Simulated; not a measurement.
# B4Ir4Ca2, PBE with spin-orbit coupling: a self-consistent calculation at fixed positions

Program: an electronic-structure code (development build), plane waves with its own PAW datasets. The cell matches entry 7209442 of the Crystallography Open Database, at 1.008 times its volume per atom.

## Input

Lengths are in Å, energies in eV and positions fractional. Keys for the starting density, mixing and convergence are left out.

```yaml
crystal:
  lattice:
    - [0.0, 4.641092, 2.946494]
    - [0.0, -4.641092, 2.946494]
    - [5.378092, 0.0, -2.946494]
  atoms:
    - { symbol: B, position: [0.3202, 0.6798, 0.0] }
    - { symbol: B, position: [0.6798, 0.3202, 0.0] }
    - { symbol: B, position: [0.4298, 0.5702, 0.5] }
    - { symbol: B, position: [0.0702, 0.9298, 0.5] }
    - { symbol: Ir, position: [0.371, 0.371, 0.742] }
    - { symbol: Ir, position: [0.629, 0.629, 0.258] }
    - { symbol: Ir, position: [0.379, 0.879, 0.758] }
    - { symbol: Ir, position: [0.121, 0.621, 0.242] }
    - { symbol: Ca, position: [0.0, 0.0, 0.0] }
    - { symbol: Ca, position: [0.75, 0.25, 0.5] }
kpoints:
  mp_grid: { grid: [4, 4, 4], shift: [0.0, 0.0, 0.0] }
magnetization:
  noncollinear: true
  spin_orbit: true
scf:
  occupations: { method: fermi_dirac }
hamiltonian:
  pseudopotentials: { kind: paw_fr }
  xc: pbe
basis:
  ecutwfc: 420
```

## Result

- Free energy: -52132.7677 eV per cell, -5213.2768 eV per atom (its zero depends on the PAW datasets)
- Energy extrapolated to zero smearing: -52132.7415 eV per cell
- Valence electrons: 100
- k-points at the start of the run: 18
- Spin: spinor wavefunctions, with every site's spin moment under 0.01 μB

Electrons near each atom are the smooth valence density's integral over a sphere (radii in Å: B 1.15, Ir 1.40, Ca 1.40). The spheres may overlap, only waves up to 11 Å⁻¹ are summed, and the values aren't ionic charges.

| Atom | Electrons |
|---|---|
| B 1 | 3.19 |
| B 2 | 3.19 |
| B 3 | 3.19 |
| B 4 | 3.19 |
| Ir 5 | 16.42 |
| Ir 6 | 16.42 |
| Ir 7 | 16.42 |
| Ir 8 | 16.42 |
| Ca 9 | 8.49 |
| Ca 10 | 8.49 |

Long-wave Fourier components of the smooth valence density, as its integral over the cell times exp(-iG·r), in electrons:

| h k l | d, Å | Re | Im |
|---|---|---|---|
| 0 1 0 | 4.515 | -12.7 | 12.7 |
| 0 1 -1 | 4.515 | -12.7 | -12.7 |
| 1 0 0 | 4.515 | -12.7 | -12.7 |
| 1 0 -1 | 4.515 | -12.7 | 12.7 |
| 1 -1 1 | 3.514 | 5.84 | 0.00 |
| 1 -1 -1 | 3.514 | 5.84 | 0.00 |
| 0 1 1 | 2.909 | 19.0 | 19.0 |
| 0 1 -2 | 2.909 | 19.0 | -19.0 |
| 1 0 1 | 2.909 | 19.0 | -19.0 |
| 1 0 -2 | 2.909 | 19.0 | 19.0 |
| 0 0 2 | 2.689 | -20.2 | 0.00 |
| 1 -2 0 | 2.655 | -4.87 | 4.87 |
| 1 -2 1 | 2.655 | -4.87 | -4.87 |
| 2 -1 0 | 2.655 | -4.87 | 4.87 |

This state isn't known to be the ground state.
